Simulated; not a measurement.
# F12Cu2Sn2, PBE +U: a self-consistent calculation at fixed positions

Program: an electronic-structure code (development build), plane waves with its own PAW datasets. The cell is a slab in vacuum. It was generated, and needn't be a real material.

## Input

Lengths are in Å, energies in eV and positions fractional. Keys for the starting density, mixing and convergence are left out.

```yaml
crystal:
  lattice:
    - [5.277512, 0.0, 0.0]
    - [0.001852, -5.648612, 0.0]
    - [0.0, 0.0, 23.69589356]
  atoms:
    - { symbol: F, position: [0.649997, 0.944663, 0.46260079] }
    - { symbol: F, position: [0.124313, 0.484119, 0.61830961] }
    - { symbol: F, position: [0.714392, 0.126948, 0.36581786] }
    - { symbol: F, position: [0.241353, 0.750504, 0.52773427] }
    - { symbol: F, position: [0.165824, 0.020569, 0.42097157] }
    - { symbol: F, position: [0.640695, 0.608138, 0.57957567] }
    - { symbol: F, position: [0.54237, 0.333327, 0.481048] }
    - { symbol: F, position: [0.039302, 0.905963, 0.64128806] }
    - { symbol: F, position: [0.914188, 0.537126, 0.411333] }
    - { symbol: F, position: [0.439444, 0.098372, 0.57185905] }
    - { symbol: F, position: [0.554736, 0.762873, 0.35871194] }
    - { symbol: F, position: [0.056273, 0.28039, 0.51388918] }
    - { symbol: Cu, position: [0.376251, 0.300817, 0.38617135], spin: 1.0 }
    - { symbol: Cu, position: [0.821082, 0.918422, 0.54485952], spin: 1.0 }
    - { symbol: Sn, position: [0.909076, 0.829923, 0.39106522] }
    - { symbol: Sn, position: [0.41169, 0.395491, 0.54811908] }
kpoints:
  mp_grid: { grid: [4, 3, 1], shift: [0.5, 0.5, 0.0] }
magnetization:
  spin_polarized: true
scf:
  occupations: { method: fermi_dirac }
hamiltonian:
  pseudopotentials: { kind: paw }
  xc: pbe
  hubbard:
    sites: [{ species: Cu, l: d, u_eff: 2.1 }]
    projectors: all-electron-ortho-atomic
efield:
  axis: 3
  dipole_correction: true
  amplitude: -0.266
basis:
  ecutwfc: 420
```

## Result

- Free energy: -34986.8899 eV per cell, -2186.6806 eV per atom (its zero depends on the PAW datasets)
- Energy extrapolated to zero smearing: -34986.8227 eV per cell
- Valence electrons: 150
- k-points at the start of the run: 6
- Spin: collinear
- Total spin moment of the cell: about 2.0 μB

Electrons near each atom are the smooth valence density's integral over a sphere (radii in Å: F 0.96, Cu 1.40, Sn 1.40). The spheres may overlap, only waves up to 11 Å⁻¹ are summed, and the values aren't ionic charges. The spin moments are the program's own, from other spheres that don't overlap.

| Atom | Electrons | Spin moment, μB |
|---|---|---|
| F 1 | 6.63 | 0.07 |
| F 2 | 6.47 | 0.41 |
| F 3 | 6.69 | 0.00 |
| F 4 | 6.61 | 0.07 |
| F 5 | 6.72 | 0.00 |
| F 6 | 6.75 | 0.02 |
| F 7 | 6.82 | 0.00 |
| F 8 | 6.36 | 0.69 |
| F 9 | 6.81 | 0.00 |
| F 10 | 6.79 | 0.01 |
| F 11 | 6.66 | 0.00 |
| F 12 | 6.64 | 0.06 |
| Cu 13 | 17.94 | 0.01 |
| Cu 14 | 17.70 | 0.61 |
| Sn 15 | 13.08 | 0.00 |
| Sn 16 | 13.41 | 0.00 |

Long-wave Fourier components of the smooth valence density, as its integral over the cell times exp(-iG·r), in electrons:

| h k l | d, Å | Re | Im |
|---|---|---|---|
| 0 0 1 | 23.696 | -127 | -13.3 |
| 0 0 2 | 11.848 | 69.8 | 15.7 |
| 0 0 3 | 7.899 | -8.15 | -3.33 |
| 0 0 4 | 5.924 | -30.6 | -18.8 |
| 0 1 0 | 5.649 | 12.1 | -2.50 |
| 0 1 1 | 5.495 | -16.4 | -0.37 |
| 0 1 -1 | 5.495 | -3.72 | 6.53 |
| 1 0 0 | 5.277 | -6.83 | 4.46 |
| 1 0 1 | 5.151 | 11.3 | 4.32 |
| 1 0 -1 | 5.151 | 1.62 | -12.8 |
| 0 1 2 | 5.099 | 15.5 | 1.22 |
| 0 1 -2 | 5.099 | -4.07 | -9.16 |
| 1 0 2 | 4.821 | -10.5 | -4.64 |
| 1 0 -2 | 4.821 | -0.34 | 12.4 |

This state isn't known to be the ground state.
